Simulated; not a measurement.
# TbBePd3, PBE: a self-consistent calculation at fixed positions

Program: an electronic-structure code (development build), plane waves with its own PAW datasets. The cell is a known structure type with other elements put in, then strained and with its atoms displaced. It was generated, and needn't be a real material.

## Input

Lengths are in Å, energies in eV and positions fractional. Keys for the starting density, mixing and convergence are left out.

```yaml
crystal:
  lattice:
    - [4.156073, 0.015369, -0.020912]
    - [0.015369, 4.236306, 0.020108]
    - [-0.020912, 0.020108, 4.165779]
  atoms:
    - { symbol: Tb, position: [0.01116, 0.006804, 0.003104] }
    - { symbol: Be, position: [0.480646, 0.524274, 0.508281] }
    - { symbol: Pd, position: [0.991904, 0.506441, 0.500872] }
    - { symbol: Pd, position: [0.485477, 0.007313, 0.481304] }
    - { symbol: Pd, position: [0.527068, 0.509646, 0.972606] }
kpoints:
  mp_grid: { grid: [4, 4, 4], shift: [0.5, 0.5, 0.0] }
magnetization:
  spin_polarized: false
scf:
  occupations: { method: fermi_dirac }
  lower_state_search: "off"
hamiltonian:
  pseudopotentials: { kind: paw }
  xc: pbe
basis:
  ecutwfc: 420
```

## Result

- Free energy: -30952.3557 eV per cell, -6190.4711 eV per atom (its zero depends on the PAW datasets)
- Energy extrapolated to zero smearing: -30951.9143 eV per cell
- Valence electrons: 75
- k-points at the start of the run: 32
- Spin: not polarised

Electrons near each atom are the smooth valence density's integral over a sphere (radii in Å: Tb 1.40, Be 1.31, Pd 1.40). The spheres may overlap, only waves up to 11 Å⁻¹ are summed, and the values aren't ionic charges.

| Atom | Electrons |
|---|---|
| Tb 1 | 17.01 |
| Be 2 | 3.88 |
| Pd 3 | 17.58 |
| Pd 4 | 17.55 |
| Pd 5 | 17.59 |

Long-wave Fourier components of the smooth valence density, as its integral over the cell times exp(-iG·r), in electrons:

| h k l | d, Å | Re | Im |
|---|---|---|---|
| 0 1 0 | 4.236 | -1.03 | 0.36 |
| 0 0 1 | 4.165 | -1.15 | 0.64 |
| 1 0 0 | 4.156 | -0.81 | 0.68 |
| 0 1 1 | 2.985 | 0.67 | -3.55 |
| 1 1 0 | 2.978 | 0.25 | -4.62 |
| 1 0 -1 | 2.957 | 1.28 | 2.48 |
| 0 1 -1 | 2.956 | 1.06 | 3.82 |
| 1 -1 0 | 2.956 | 0.67 | -4.01 |
| 1 0 1 | 2.927 | 0.32 | 0.83 |
| 1 -1 -1 | 2.426 | 37.4 | -1.76 |
| 1 1 -1 | 2.423 | 37.0 | -5.18 |
| 1 1 1 | 2.422 | 37.6 | -0.18 |
| 1 -1 1 | 2.395 | 37.0 | 3.25 |
| 0 2 0 | 2.118 | 32.3 | -3.11 |

This state isn't known to be the ground state.
